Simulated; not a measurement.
# Zn2Tl2La2In6, LDA: a self-consistent calculation at fixed positions

Program: an electronic-structure code (development build), plane waves with its own PAW datasets. The cell is a crystal's, with a point defect. It was generated, and needn't be a real material.

## Input

Lengths are in Å, energies in eV and positions fractional. Keys for the starting density, mixing and convergence are left out.

```yaml
crystal:
  lattice:
    - [4.340966, -0.024017, -0.039137]
    - [2.214479, -7.929621, -0.027669]
    - [0.104266, -0.011781, -11.420221]
  atoms:
    - { symbol: Zn, position: [0.733864, 0.510496, 0.74507] }
    - { symbol: Tl, position: [0.252517, 0.476582, 0.251046] }
    - { symbol: La, position: [0.020017, 0.992287, 0.994977] }
    - { symbol: La, position: [0.001517, 0.003968, 0.490743] }
    - { symbol: Zn, position: [0.469673, 0.089951, 0.745877] }
    - { symbol: Tl, position: [0.513773, 0.917897, 0.250609] }
    - { symbol: In, position: [0.382188, 0.243483, 0.938402] }
    - { symbol: In, position: [0.607892, 0.745587, 0.441542] }
    - { symbol: In, position: [0.626046, 0.737063, 0.063642] }
    - { symbol: In, position: [0.366376, 0.264024, 0.562197] }
    - { symbol: In, position: [0.055648, 0.888056, 0.753888] }
    - { symbol: In, position: [0.934961, 0.113768, 0.247473] }
kpoints:
  mp_grid: { grid: [4, 3, 2], shift: [0.5, 0.0, 0.0] }
magnetization:
  spin_polarized: false
scf:
  occupations: { method: fermi_dirac }
  lower_state_search: "off"
hamiltonian:
  pseudopotentials: { kind: paw }
  xc: lda
basis:
  ecutwfc: 420
```

## Result

- Free energy: -73674.3169 eV per cell, -6139.5264 eV per atom (its zero depends on the PAW datasets)
- Energy extrapolated to zero smearing: -73674.1636 eV per cell
- Valence electrons: 150
- k-points at the start of the run: 12
- Spin: not polarised

Electrons near each atom are the smooth valence density's integral over a sphere (radii in Å: Zn 1.40, Tl 1.40, La 1.40, In 1.40). The spheres may overlap, only waves up to 11 Å⁻¹ are summed, and the values aren't ionic charges.

| Atom | Electrons |
|---|---|
| Zn 1 | 10.79 |
| Tl 2 | 11.15 |
| La 3 | 8.39 |
| La 4 | 8.37 |
| Zn 5 | 11.36 |
| Tl 6 | 11.68 |
| In 7 | 11.49 |
| In 8 | 11.55 |
| In 9 | 11.54 |
| In 10 | 11.47 |
| In 11 | 11.54 |
| In 12 | 11.68 |

Long-wave Fourier components of the smooth valence density, as its integral over the cell times exp(-iG·r), in electrons:

| h k l | d, Å | Re | Im |
|---|---|---|---|
| 0 0 1 | 11.419 | -0.41 | -1.54 |
| 0 1 0 | 7.917 | 31.6 | -1.09 |
| 0 1 1 | 6.512 | 12.5 | 0.31 |
| 0 1 -1 | 6.500 | -9.96 | 0.86 |
| 0 0 2 | 5.709 | -17.3 | 0.07 |
| 0 1 2 | 4.635 | -0.43 | 4.63 |
| 0 1 -2 | 4.627 | 0.29 | -0.97 |
| 1 1 0 | 4.198 | -13.1 | -2.37 |
| 1 0 0 | 4.174 | -17.3 | -1.49 |
| 1 1 1 | 3.963 | -5.13 | -0.07 |
| 0 2 0 | 3.959 | 4.48 | -0.75 |
| 1 0 1 | 3.942 | 1.38 | -0.91 |
| 1 1 -1 | 3.917 | 5.24 | 0.46 |
| 1 0 -1 | 3.899 | 0.15 | 1.64 |

This state isn't known to be the ground state.
